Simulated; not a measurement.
# MnCl2, a composed functional: a self-consistent calculation at fixed positions

Program: an electronic-structure code (development build), plane waves with its own PAW datasets. The cell is strained, with displaced atoms. It was generated, and needn't be a real material.

## Input

Lengths are in Å, energies in eV and positions fractional. Keys for the starting density, mixing and convergence are left out.

```yaml
crystal:
  lattice:
    - [3.683544, -0.01374, -0.014094]
    - [-1.853671, 3.242526, -0.027662]
    - [-0.014334, -2.220418, 5.948235]
  atoms:
    - { symbol: Mn, position: [0.053338, 0.026352, 0.023294], spin: 4.5 }
    - { symbol: Cl, position: [0.259568, 0.441739, 0.777356] }
    - { symbol: Cl, position: [0.751775, 0.463994, 0.243453] }
kpoints:
  mp_grid: { grid: [4, 4, 2], shift: [0, 0, 0] }
magnetization:
  spin_polarized: true
scf:
  occupations: { method: fermi_dirac }
hamiltonian:
  pseudopotentials: { kind: paw }
  xc:
    exchange: hjs_pbesol
    correlation: pbesol
    exx: { coeff: 0.211, omega: 0.298 }
basis:
  ecutwfc: 420
```

## Result

The hybrid ran on the mesh above. Its free energy and density were then corrected to a 6×6×3 mesh, by adding the change that a PBEsol run showed between the two meshes.

- Free energy: -6011.4495 eV per cell, -2003.8165 eV per atom (its zero depends on the PAW datasets)
- Valence electrons: 29
- k-points at the start of the run: 20
- Spin: collinear
- Total spin moment of the cell: about 5.0 μB

Electrons near each atom are the smooth valence density's integral over a sphere (radii in Å: Mn 1.40, Cl 1.28). The spheres may overlap, only waves up to 11 Å⁻¹ are summed, and the values aren't ionic charges. The spin moments are the program's own, from other spheres that don't overlap.

| Atom | Electrons | Spin moment, μB |
|---|---|---|
| Mn 1 | 13.92 | 4.36 |
| Cl 2 | 6.25 | 0.08 |
| Cl 3 | 6.28 | 0.08 |

Long-wave Fourier components of the smooth valence density, as the integral over the cell of the density times exp(-iG·r), in electrons:

| h k l | d, Å | Re | Im |
|---|---|---|---|
| 0 0 1 | 5.924 | 14.3 | -1.97 |
| 0 1 -1 | 3.195 | 9.35 | -0.70 |
| 1 -1 0 | 3.158 | 11.1 | -2.01 |
| 1 0 0 | 3.131 | 9.71 | -3.46 |
| 1 -1 1 | 3.024 | 3.41 | -0.51 |
| 1 0 -1 | 3.020 | 3.07 | -2.18 |
| 0 1 0 | 3.019 | 3.41 | -3.82 |
| 0 0 2 | 2.962 | 3.19 | -2.10 |
| 0 1 -2 | 2.642 | 14.4 | 3.47 |
| 1 -1 -1 | 2.598 | 14.8 | -1.66 |
| 1 0 1 | 2.571 | 13.6 | -4.88 |
| 1 0 -2 | 2.395 | 7.91 | -0.49 |
| 1 -1 2 | 2.388 | 6.59 | -3.27 |
| 0 1 1 | 2.367 | 8.11 | -2.79 |

This state isn't known to be the ground state. The atoms' spin moments are those before the correction to the finer mesh.
